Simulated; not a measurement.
# Co2C2O6, a composed functional: a self-consistent calculation at fixed positions

Program: an electronic-structure code (development build), plane waves with its own PAW datasets. The cell is a known structure type with other elements put in, at an estimated volume. It was generated, and needn't be a real material.

## Input

Lengths are in Å, energies in eV and positions fractional. Keys for the starting density, mixing and convergence are left out.

```yaml
crystal:
  lattice:
    - [2.22494182, 3.85370559, 0.0]
    - [-2.22494182, 3.85370559, 0.0]
    - [0.0, -2.56913706, 4.44627666]
  atoms:
    - { symbol: Co, position: [0.0, 0.0, 0.0] }
    - { symbol: Co, position: [0.5, 0.5, 0.5] }
    - { symbol: C, position: [0.25, 0.25, 0.75] }
    - { symbol: C, position: [0.75, 0.75, 0.25] }
    - { symbol: O, position: [0.5288, 0.9712, 0.75] }
    - { symbol: O, position: [0.25, 0.5288, 0.75] }
    - { symbol: O, position: [0.9712, 0.25, 0.75] }
    - { symbol: O, position: [0.4712, 0.0288, 0.25] }
    - { symbol: O, position: [0.75, 0.4712, 0.25] }
    - { symbol: O, position: [0.0288, 0.75, 0.25] }
kpoints:
  mp_grid: { grid: [5, 5, 4], shift: [0.0, 0.0, 0.0] }
magnetization:
  spin_polarized: false
scf:
  occupations: { method: fermi_dirac }
  lower_state_search: "off"
hamiltonian:
  pseudopotentials: { kind: paw }
  xc:
    exchange: { pbe: { weight: 1.0, kappa: 0.732, mu: 0.2543 } }
    correlation: { pbe: { weight: 1.0, beta: 0.0812 } }
basis:
  ecutwfc: 420
```

## Result

- Free energy: -14181.1816 eV per cell, -1418.1182 eV per atom (its zero depends on the PAW datasets)
- Energy extrapolated to zero smearing: -14181.0421 eV per cell
- Valence electrons: 78
- k-points at the start of the run: 33
- Spin: not polarised

Electrons near each atom are the smooth valence density's integral over a sphere (radii in Å: Co 1.39, C 1.06, O 0.95). The spheres may overlap, only waves up to 11 Å⁻¹ are summed, and the values aren't ionic charges.

| Atom | Electrons |
|---|---|
| Co 1 | 17.42 |
| Co 2 | 17.42 |
| C 3 | 6.59 |
| C 4 | 6.59 |
| O 5 | 6.10 |
| O 6 | 6.10 |
| O 7 | 6.10 |
| O 8 | 6.10 |
| O 9 | 6.10 |
| O 10 | 6.10 |

Long-wave Fourier components of the smooth valence density, as its integral over the cell times exp(-iG·r), in electrons:

| h k l | d, Å | Re | Im |
|---|---|---|---|
| 1 1 0 | 3.337 | 15.8 | 0.00 |
| 0 1 -1 | 3.337 | 15.8 | 0.00 |
| 1 0 -1 | 3.337 | 15.8 | 0.00 |
| 0 1 1 | 2.522 | 31.1 | 0.00 |
| 1 0 1 | 2.522 | 31.1 | 0.00 |
| 1 1 -2 | 2.522 | 31.1 | 0.00 |
| 1 2 -1 | 2.225 | 14.7 | 0.00 |
| 2 1 -1 | 2.225 | 14.7 | 0.00 |
| 1 -1 0 | 2.225 | 14.7 | 0.00 |
| 0 0 2 | 2.223 | -2.60 | 0.00 |
| 1 2 0 | 1.990 | -14.1 | 0.00 |
| 1 2 -2 | 1.990 | 14.1 | 0.00 |
| 2 1 0 | 1.990 | 14.1 | 0.00 |
| 2 1 -2 | 1.990 | -14.1 | 0.00 |

This state isn't known to be the ground state.
